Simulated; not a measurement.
# Ca2Ti2F4, r2SCAN: a self-consistent calculation at fixed positions

Program: an electronic-structure code (development build), plane waves with its own PAW datasets. The cell is a known structure type with other elements put in, at an estimated volume. It was generated, and needn't be a real material.

## Input

Lengths are in Å, energies in eV and positions fractional. Keys for the starting density, mixing and convergence are left out.

```yaml
crystal:
  lattice:
    - [4.09240254, 0.0, 0.0]
    - [0.0, 3.75681864, 0.0]
    - [0.0, 0.0, 7.84173571]
  atoms:
    - { symbol: Ca, position: [0.086, 0.0, 0.849] }
    - { symbol: Ca, position: [0.586, 0.5, 0.151] }
    - { symbol: Ti, position: [0.082, 0.0, 0.41], spin: 1.0 }
    - { symbol: Ti, position: [0.582, 0.5, 0.59], spin: 1.0 }
    - { symbol: F, position: [0.5884, 0.0, 0.4726] }
    - { symbol: F, position: [0.0884, 0.5, 0.5274] }
    - { symbol: F, position: [0.1197, 0.0, 0.1627] }
    - { symbol: F, position: [0.6197, 0.5, 0.8373] }
kpoints:
  mp_grid: { grid: [5, 5, 3], shift: [0.5, 0.0, 0.5] }
magnetization:
  spin_polarized: true
scf:
  occupations: { method: fermi_dirac, width: 0.0171 }
hamiltonian:
  pseudopotentials: { kind: paw }
  xc: r2scan
basis:
  ecutwfc: 500
```

## Result

- Free energy: -11894.2206 eV per cell, -1486.7776 eV per atom (its zero depends on the PAW datasets)
- Energy extrapolated to zero smearing: -11894.2195 eV per cell
- Valence electrons: 72
- k-points at the start of the run: 38 (the crystal's symmetry wasn't imposed)
- Spin: collinear
- Total spin moment of the cell: about 0.3 μB

Electrons near each atom are the smooth valence density's integral over a sphere (radii in Å: Ca 1.40, Ti 1.40, F 0.96). The spheres may overlap, only waves up to 11 Å⁻¹ are summed, and the values aren't ionic charges. The spin moments are the program's own, from other spheres that don't overlap.

| Atom | Electrons | Spin moment, μB |
|---|---|---|
| Ca 1 | 8.47 | 0.00 |
| Ca 2 | 8.47 | 0.15 |
| Ti 3 | 11.32 | 1.14 |
| Ti 4 | 11.34 | -1.22 |
| F 5 | 6.84 | -0.03 |
| F 6 | 6.84 | -0.03 |
| F 7 | 6.76 | 0.05 |
| F 8 | 6.76 | -0.01 |

Long-wave Fourier components of the smooth valence density, as its integral over the cell times exp(-iG·r), in electrons:

| h k l | d, Å | Re | Im |
|---|---|---|---|
| 0 0 1 | 7.842 | -14.4 | -0.02 |
| 1 0 0 | 4.092 | -0.05 | 0.01 |
| 0 0 2 | 3.921 | 8.80 | 0.08 |
| 0 1 0 | 3.757 | -0.09 | 0.00 |
| 1 0 1 | 3.628 | -4.80 | -4.53 |
| 1 0 -1 | 3.628 | 4.87 | 4.54 |
| 0 1 1 | 3.388 | 0.04 | -10.2 |
| 0 1 -1 | 3.388 | 0.04 | 10.2 |
| 1 0 2 | 2.831 | 3.07 | 9.90 |
| 1 0 -2 | 2.831 | -3.11 | -9.88 |
| 1 1 0 | 2.768 | 19.8 | -13.9 |
| 1 -1 0 | 2.768 | 19.8 | -13.9 |
| 0 1 2 | 2.713 | 0.01 | 16.2 |
| 0 1 -2 | 2.713 | 0.01 | -16.2 |

This state isn't known to be the ground state.
